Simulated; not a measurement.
# Se2CrK, B3LYP: a self-consistent calculation at fixed positions

Program: an electronic-structure code (development build), plane waves with its own PAW datasets. The cell is strained, with displaced atoms. It was generated, and needn't be a real material.

## Input

Lengths are in Å, energies in eV and positions fractional. Keys for the starting density, mixing and convergence are left out.

```yaml
crystal:
  lattice:
    - [-0.003312, 3.745242, -0.001805]
    - [3.257182, -1.87549, -0.002375]
    - [-1.077913, 1.877086, -7.293813]
  atoms:
    - { symbol: Se, position: [0.74119, 0.695997, 0.172763] }
    - { symbol: Se, position: [0.242497, 0.271289, 0.807325] }
    - { symbol: Cr, position: [0.505342, 0.005641, 0.998661] }
    - { symbol: K, position: [0.001026, 0.500805, 0.495831] }
kpoints:
  mp_grid: { grid: [3, 3, 2], shift: [0, 0, 0] }
magnetization:
  spin_polarized: false
scf:
  occupations: { method: fermi_dirac, width: 0.0549 }
hamiltonian:
  pseudopotentials: { kind: paw }
  xc: b3lyp
basis:
  ecutwfc: 420
```

## Result

The hybrid ran on the mesh above. Its free energy and density were then corrected to a 6×6×3 mesh, by adding the change that a BLYP run showed between the two meshes.

- Free energy: -15886.7277 eV per cell, -3971.6819 eV per atom (its zero depends on the PAW datasets)
- Valence electrons: 55
- k-points at the start of the run: 10
- Spin: not polarised

Electrons near each atom are the smooth valence density's integral over a sphere (radii in Å: Se 1.40, Cr 1.40, K 1.40). The spheres may overlap, only waves up to 11 Å⁻¹ are summed, and the values aren't ionic charges.

| Atom | Electrons |
|---|---|
| Se 1 | 15.22 |
| Se 2 | 15.16 |
| Cr 3 | 13.29 |
| K 4 | 7.92 |

Long-wave Fourier components of the smooth valence density, as its integral over the cell times exp(-iG·r), in electrons:

| h k l | d, Å | Re | Im |
|---|---|---|---|
| 0 0 1 | 7.294 | 17.2 | 0.68 |
| 0 0 2 | 3.647 | 0.08 | -1.55 |
| 0 1 0 | 3.221 | -0.97 | -0.87 |
| 1 -1 1 | 3.214 | -0.05 | 0.08 |
| 1 0 0 | 3.208 | -4.51 | 0.29 |
| 0 1 -1 | 3.118 | -7.29 | -1.48 |
| 1 -1 0 | 3.115 | 7.05 | -1.14 |
| 1 0 1 | 3.112 | 5.48 | 2.47 |
| 0 1 1 | 2.800 | 29.9 | 2.58 |
| 1 -1 2 | 2.793 | -30.7 | -1.67 |
| 1 0 -1 | 2.788 | -32.6 | 0.75 |
| 0 1 -2 | 2.609 | -7.23 | 0.05 |
| 1 -1 -1 | 2.609 | 7.88 | -1.44 |
| 1 0 2 | 2.608 | 10.4 | 2.96 |

This state isn't known to be the ground state.
